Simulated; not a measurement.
# O3BaC, a composed functional: a self-consistent calculation at fixed positions

Program: an electronic-structure code (development build), plane waves with its own PAW datasets. The cell is a known structure type with other elements put in, then strained and with its atoms displaced. It was generated, and needn't be a real material.

## Input

Lengths are in Å, energies in eV and positions fractional. Keys for the starting density, mixing and convergence are left out.

```yaml
crystal:
  lattice:
    - [4.046637, -0.046607, 0.064102]
    - [-0.046607, 4.034634, -0.026391]
    - [0.064102, -0.026391, 3.958188]
  atoms:
    - { symbol: O, position: [0.95212, 0.513034, 0.479879] }
    - { symbol: O, position: [0.437928, 0.988558, 0.500969] }
    - { symbol: O, position: [0.491677, 0.462352, 0.009794] }
    - { symbol: Ba, position: [0.962508, 0.978792, 0.984927] }
    - { symbol: C, position: [0.577646, 0.485376, 0.416511] }
kpoints:
  mp_grid: { grid: [3, 3, 4], shift: [0, 0, 0] }
magnetization:
  spin_polarized: false
scf:
  occupations: { method: fermi_dirac, width: 0.0169 }
hamiltonian:
  pseudopotentials: { kind: paw }
  xc: { exchange: pbesol, correlation: pbesol, exx: { coeff: 0.087 } }
basis:
  ecutwfc: 420
```

## Result

The hybrid ran on the mesh above. Its free energy and density were then corrected to a 5×5×5 mesh, by adding the change that a PBEsol run showed between the two meshes.

- Free energy: -7799.7025 eV per cell, -1559.9405 eV per atom (its zero depends on the PAW datasets)
- Valence electrons: 32
- k-points at the start of the run: 19
- Spin: not polarised

Electrons near each atom are the smooth valence density's integral over a sphere (radii in Å: O 0.95, Ba 1.40, C 1.06). The spheres may overlap, only waves up to 11 Å⁻¹ are summed, and the values aren't ionic charges.

| Atom | Electrons |
|---|---|
| O 1 | 5.58 |
| O 2 | 5.40 |
| O 3 | 5.49 |
| Ba 4 | 7.40 |
| C 5 | 3.38 |

Long-wave Fourier components of the smooth valence density, as the integral over the cell of the density times exp(-iG·r), in electrons:

| h k l | d, Å | Re | Im |
|---|---|---|---|
| 1 0 0 | 4.044 | -2.11 | 1.76 |
| 0 1 0 | 4.034 | -2.21 | 0.06 |
| 0 0 1 | 3.956 | -2.08 | -1.73 |
| 1 -1 0 | 2.889 | 0.87 | -4.46 |
| 1 0 1 | 2.874 | 0.59 | 0.97 |
| 0 1 -1 | 2.842 | 0.59 | -3.11 |
| 1 1 0 | 2.824 | 0.60 | -1.23 |
| 0 1 1 | 2.807 | 0.22 | 0.90 |
| 1 0 -1 | 2.784 | -0.56 | -0.71 |
| 1 -1 1 | 2.369 | 10.6 | 2.46 |
| 1 1 1 | 2.313 | 10.2 | 4.18 |
| 1 -1 -1 | 2.299 | 11.4 | 2.81 |
| 1 1 -1 | 2.284 | 10.7 | 4.62 |
| 2 0 0 | 2.022 | 8.93 | 3.70 |

This state isn't known to be the ground state.
